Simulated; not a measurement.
# Ag2Te4Ga2, PBE: a self-consistent calculation at fixed positions

Program: an electronic-structure code (development build), plane waves with its own PAW datasets. The cell is disordered. It was generated, and needn't be a real material.

## Input

Lengths are in Å, energies in eV and positions fractional. Keys for the starting density, mixing and convergence are left out.

```yaml
crystal:
  lattice:
    - [5.806863, 0.10441, -0.050586]
    - [0.267982, 5.629539, -1.248942]
    - [0.529022, 0.468888, 7.852756]
  atoms:
    - { symbol: Ag, position: [0.024229, 0.178377, 0.106962] }
    - { symbol: Ag, position: [0.959655, 0.645051, 0.404709] }
    - { symbol: Te, position: [0.650531, 0.195928, 0.433276] }
    - { symbol: Te, position: [0.434025, 0.765322, 0.58345] }
    - { symbol: Te, position: [0.608735, 0.754792, 0.111116] }
    - { symbol: Te, position: [0.046007, 0.566987, 0.833517] }
    - { symbol: Ga, position: [0.489526, 0.176776, 0.885238] }
    - { symbol: Ga, position: [0.962726, 0.049666, 0.713427] }
kpoints:
  mp_grid: { grid: [3, 3, 3], shift: [0.0, 0.0, 0.5] }
magnetization:
  spin_polarized: false
scf:
  occupations: { method: fermi_dirac }
  lower_state_search: "off"
hamiltonian:
  pseudopotentials: { kind: paw }
  xc: pbe
basis:
  ecutwfc: 420
```

## Result

- Free energy: -50664.6677 eV per cell, -6333.0835 eV per atom (its zero depends on the PAW datasets)
- Energy extrapolated to zero smearing: -50664.5781 eV per cell
- Valence electrons: 128
- k-points at the start of the run: 14
- Spin: not polarised

Electrons near each atom are the smooth valence density's integral over a sphere (radii in Å: Ag 1.40, Te 1.40, Ga 1.40). The spheres may overlap, only waves up to 11 Å⁻¹ are summed, and the values aren't ionic charges.

| Atom | Electrons |
|---|---|
| Ag 1 | 17.79 |
| Ag 2 | 17.78 |
| Te 3 | 13.90 |
| Te 4 | 13.94 |
| Te 5 | 13.89 |
| Te 6 | 13.91 |
| Ga 7 | 11.55 |
| Ga 8 | 11.64 |

Long-wave Fourier components of the smooth valence density, as the integral over the cell of the density times exp(-iG·r), in electrons:

| h k l | d, Å | Re | Im |
|---|---|---|---|
| 0 0 1 | 7.771 | -1.87 | 3.33 |
| 1 0 0 | 5.781 | 14.8 | 13.8 |
| 0 1 0 | 5.687 | 6.86 | 4.09 |
| 0 1 -1 | 4.982 | 4.04 | -19.3 |
| 1 0 1 | 4.803 | 17.9 | -8.32 |
| 1 0 -1 | 4.489 | -9.23 | -5.39 |
| 0 1 1 | 4.277 | 4.91 | -12.2 |
| 1 1 0 | 4.218 | -8.64 | 0.24 |
| 1 -1 0 | 3.908 | -13.5 | 8.77 |
| 0 0 2 | 3.885 | 10.4 | 2.22 |
| 1 1 -1 | 3.814 | -0.64 | -20.3 |
| 1 -1 1 | 3.735 | 22.0 | 4.35 |
| 1 1 1 | 3.608 | -22.5 | -6.41 |
| 0 1 -2 | 3.476 | -9.74 | 21.5 |

This state isn't known to be the ground state.
